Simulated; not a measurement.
# O6Tl6Cl2C2, RPBE: a self-consistent calculation at fixed positions

Program: an electronic-structure code (development build), plane waves with its own PAW datasets. The cell is a known structure type with other elements put in, then strained and with its atoms displaced. It was generated, and needn't be a real material.

## Input

Lengths are in Å, energies in eV and positions fractional. Keys for the starting density, mixing and convergence are left out.

```yaml
crystal:
  lattice:
    - [4.115362, 6.833263, 0.100451]
    - [-3.66974, 6.634907, 0.074706]
    - [0.020805, 0.082692, 6.065544]
  atoms:
    - { symbol: O, position: [0.689257, 0.494092, 0.261953] }
    - { symbol: O, position: [0.322618, 0.507364, 0.748691] }
    - { symbol: O, position: [0.829317, 0.158849, 0.23031] }
    - { symbol: O, position: [0.179364, 0.825238, 0.759023] }
    - { symbol: O, position: [0.993848, 0.323807, 0.246419] }
    - { symbol: O, position: [0.957957, 0.711374, 0.747276] }
    - { symbol: Tl, position: [0.238911, 0.913117, 0.24992] }
    - { symbol: Tl, position: [0.75129, 0.106794, 0.739542] }
    - { symbol: Tl, position: [0.858133, 0.743878, 0.259804] }
    - { symbol: Tl, position: [0.148704, 0.253532, 0.767115] }
    - { symbol: Cl, position: [0.48635, 0.998891, 0.004976] }
    - { symbol: Cl, position: [0.472758, 0.007818, 0.495802] }
    - { symbol: C, position: [0.825637, 0.328604, 0.246434] }
    - { symbol: C, position: [0.168485, 0.682832, 0.738943] }
    - { symbol: Tl, position: [0.408261, 0.3353, 0.251222] }
    - { symbol: Tl, position: [0.579329, 0.660053, 0.772025] }
kpoints:
  mp_grid: { grid: [3, 3, 3], shift: [0.0, 0.0, 0.5] }
magnetization:
  spin_polarized: false
scf:
  occupations: { method: fermi_dirac, width: 0.0435 }
  lower_state_search: "off"
hamiltonian:
  pseudopotentials: { kind: paw }
  xc: rpbe
basis:
  ecutwfc: 420
```

## Result

- Free energy: -74840.0086 eV per cell, -4677.5005 eV per atom (its zero depends on the PAW datasets)
- Energy extrapolated to zero smearing: -74840.0086 eV per cell
- Valence electrons: 136
- k-points at the start of the run: 14
- Spin: not polarised

Electrons near each atom are the smooth valence density's integral over a sphere (radii in Å: O 0.95, Tl 1.40, Cl 1.28, C 1.06). The spheres may overlap, only waves up to 11 Å⁻¹ are summed, and the values aren't ionic charges.

| Atom | Electrons |
|---|---|
| O 1 | 6.10 |
| O 2 | 5.91 |
| O 3 | 5.93 |
| O 4 | 6.18 |
| O 5 | 5.88 |
| O 6 | 5.59 |
| Tl 7 | 11.20 |
| Tl 8 | 11.15 |
| Tl 9 | 11.15 |
| Tl 10 | 11.18 |
| Cl 11 | 6.33 |
| Cl 12 | 6.32 |
| C 13 | 6.35 |
| C 14 | 5.97 |
| Tl 15 | 11.20 |
| Tl 16 | 11.20 |

Long-wave Fourier components of the smooth valence density, as its integral over the cell times exp(-iG·r), in electrons:

| h k l | d, Å | Re | Im |
|---|---|---|---|
| 1 0 0 | 6.908 | -1.73 | -0.73 |
| 1 1 0 | 6.724 | -1.19 | -1.70 |
| 0 1 0 | 6.566 | 5.31 | -0.69 |
| 0 0 1 | 6.064 | 1.61 | -0.52 |
| 1 0 1 | 4.599 | 9.03 | -2.28 |
| 1 1 1 | 4.564 | -8.40 | -0.98 |
| 1 0 -1 | 4.516 | -9.64 | 1.03 |
| 0 1 1 | 4.473 | -11.3 | -0.70 |
| 1 1 -1 | 4.445 | 8.46 | -4.35 |
| 0 1 -1 | 4.437 | 10.9 | -0.22 |
| 2 1 0 | 3.986 | -2.22 | 2.06 |
| 1 -1 0 | 3.887 | 0.99 | -2.89 |
| 1 2 0 | 3.789 | 0.44 | 0.08 |
| 2 0 0 | 3.454 | -9.65 | 5.48 |

This state isn't known to be the ground state.
